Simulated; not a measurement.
# Sb2Ni2O2C2, r2SCAN +U: a self-consistent calculation at fixed positions

Program: an electronic-structure code (development build), plane waves with its own PAW datasets. The cell is a known structure type with other elements put in, then strained and with its atoms displaced. It was generated, and needn't be a real material.

## Input

Lengths are in Å, energies in eV and positions fractional. Keys for the starting density, mixing and convergence are left out.

```yaml
crystal:
  lattice:
    - [3.717062, -0.02149, -0.046954]
    - [-0.02149, 3.797469, -0.007814]
    - [-0.093998, -0.015642, 7.570927]
  atoms:
    - { symbol: Sb, position: [0.263638, 0.262067, 0.145453] }
    - { symbol: Sb, position: [0.74009, 0.753598, 0.852924] }
    - { symbol: Ni, position: [0.775876, 0.241641, 0.494836], spin: 2.0 }
    - { symbol: Ni, position: [0.262625, 0.757839, 0.514955], spin: -2.0 }
    - { symbol: O, position: [0.774985, 0.256849, 0.021352] }
    - { symbol: O, position: [0.256475, 0.741536, 0.000736] }
    - { symbol: C, position: [0.240277, 0.263507, 0.621493] }
    - { symbol: C, position: [0.763441, 0.759437, 0.376369] }
kpoints:
  mp_grid: { grid: [5, 5, 3], shift: [0.5, 0.5, 0.5] }
magnetization:
  spin_polarized: true
scf:
  occupations: { method: fermi_dirac, width: 0.0301 }
hamiltonian:
  pseudopotentials: { kind: paw }
  xc: r2scan
  hubbard:
    projectors: all-electron-ortho-atomic
    sites: [{ species: Ni, l: d, u_eff: 4.45 }]
basis:
  ecutwfc: 500
```

## Result

- Free energy: -26316.9159 eV per cell, -3289.6145 eV per atom (its zero depends on the PAW datasets)
- Energy extrapolated to zero smearing: -26316.9123 eV per cell
- Valence electrons: 86
- k-points at the start of the run: 38
- Spin: collinear
- Total spin moment of the cell: about -1.3 μB

Electrons near each atom are the smooth valence density's integral over a sphere (radii in Å: Sb 1.40, Ni 1.38, O 0.95, C 1.06). The spheres may overlap, only waves up to 11 Å⁻¹ are summed, and the values aren't ionic charges. The spin moments are the program's own, from other spheres that don't overlap.

| Atom | Electrons | Spin moment, μB |
|---|---|---|
| Sb 1 | 13.11 | 0.00 |
| Sb 2 | 12.93 | 0.00 |
| Ni 3 | 17.96 | -0.78 |
| Ni 4 | 17.88 | -0.87 |
| O 5 | 5.80 | 0.00 |
| O 6 | 5.79 | 0.00 |
| C 7 | 3.53 | 0.07 |
| C 8 | 3.46 | 0.21 |

Long-wave Fourier components of the smooth valence density, as its integral over the cell times exp(-iG·r), in electrons:

| h k l | d, Å | Re | Im |
|---|---|---|---|
| 0 0 1 | 7.569 | -11.8 | 0.29 |
| 0 1 0 | 3.797 | 0.43 | 0.00 |
| 0 0 2 | 3.784 | 33.7 | -3.25 |
| 1 0 0 | 3.716 | 0.71 | -0.18 |
| 0 1 -1 | 3.400 | 11.9 | -0.49 |
| 0 1 1 | 3.388 | -16.2 | 0.65 |
| 1 0 -1 | 3.369 | 7.40 | 0.12 |
| 1 0 1 | 3.303 | -10.8 | -0.19 |
| 0 1 -2 | 2.686 | 18.2 | -1.22 |
| 1 0 -2 | 2.685 | 23.4 | -0.77 |
| 0 1 2 | 2.675 | -16.1 | 0.70 |
| 1 -1 0 | 2.671 | -13.7 | 4.80 |
| 1 1 0 | 2.641 | 13.9 | -2.51 |
| 1 0 2 | 2.619 | -19.1 | 0.15 |

This state isn't known to be the ground state.
